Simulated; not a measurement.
# Ca4Zr2Se6, r2SCAN: a self-consistent calculation at fixed positions

Program: an electronic-structure code (development build), plane waves with its own PAW datasets. The cell is a known structure type with other elements put in, at an estimated volume. It was generated, and needn't be a real material.

## Input

Lengths are in Å, energies in eV and positions fractional. Keys for the starting density, mixing and convergence are left out.

```yaml
crystal:
  lattice:
    - [7.029925, 0.0, 0.0]
    - [3.514962, -6.095985, 0.0]
    - [2.375333, 0.0, -6.973513]
  atoms:
    - { symbol: Ca, position: [0.0, 0.0, 0.0] }
    - { symbol: Ca, position: [0.1571, 0.6858, 0.5] }
    - { symbol: Ca, position: [0.8429, 0.3142, 0.5] }
    - { symbol: Zr, position: [0.66845, 0.6631, 0.0] }
    - { symbol: Zr, position: [0.33155, 0.3369, 0.0] }
    - { symbol: Ca, position: [0.5, 0.0, 0.5] }
    - { symbol: Se, position: [0.92427, 0.6392, 0.22441] }
    - { symbol: Se, position: [0.43653, 0.6392, 0.77559] }
    - { symbol: Se, position: [0.07573, 0.3608, 0.77559] }
    - { symbol: Se, position: [0.56347, 0.3608, 0.22441] }
    - { symbol: Se, position: [0.28513, 0.0, 0.22275] }
    - { symbol: Se, position: [0.71487, 0.0, 0.77725] }
kpoints:
  mp_grid: { grid: [3, 3, 3], shift: [0.0, 0.0, 0.0] }
magnetization:
  spin_polarized: false
scf:
  occupations: { method: cold, width: 0.0818 }
  lower_state_search: "off"
hamiltonian:
  pseudopotentials: { kind: paw }
  xc: r2scan
basis:
  ecutwfc: 500
```

## Result

- Free energy: -48567.2525 eV per cell, -4047.2710 eV per atom (its zero depends on the PAW datasets)
- Energy extrapolated to zero smearing: -48567.2520 eV per cell
- Valence electrons: 160
- k-points at the start of the run: 10
- Spin: not polarised

Electrons near each atom are the smooth valence density's integral over a sphere (radii in Å: Ca 1.40, Zr 1.40, Se 1.40). The spheres may overlap, only waves up to 11 Å⁻¹ are summed, and the values aren't ionic charges.

| Atom | Electrons |
|---|---|
| Ca 1 | 8.41 |
| Ca 2 | 8.39 |
| Ca 3 | 8.39 |
| Zr 4 | 9.96 |
| Zr 5 | 9.96 |
| Ca 6 | 8.39 |
| Se 7 | 15.21 |
| Se 8 | 15.21 |
| Se 9 | 15.21 |
| Se 10 | 15.21 |
| Se 11 | 15.22 |
| Se 12 | 15.22 |

Long-wave Fourier components of the smooth valence density, as its integral over the cell times exp(-iG·r), in electrons:

| h k l | d, Å | Re | Im |
|---|---|---|---|
| 0 0 1 | 6.973 | 17.8 | 0.00 |
| 0 1 0 | 6.096 | -8.25 | 0.00 |
| 1 0 0 | 5.841 | -7.62 | 0.00 |
| 1 1 0 | 5.841 | -7.62 | 0.00 |
| 1 0 1 | 5.272 | -6.64 | 0.00 |
| 1 1 1 | 5.272 | -6.64 | 0.00 |
| 0 1 1 | 4.590 | -3.96 | 0.00 |
| 0 1 -1 | 4.590 | -3.96 | 0.00 |
| 1 0 -1 | 3.960 | 0.74 | 0.00 |
| 1 1 -1 | 3.960 | 0.74 | 0.00 |
| 0 0 2 | 3.487 | -29.4 | 0.00 |
| 2 1 1 | 3.469 | -3.57 | 0.00 |
| 1 2 0 | 3.468 | -1.93 | 0.00 |
| 1 -1 0 | 3.468 | -1.93 | 0.00 |

This state isn't known to be the ground state.
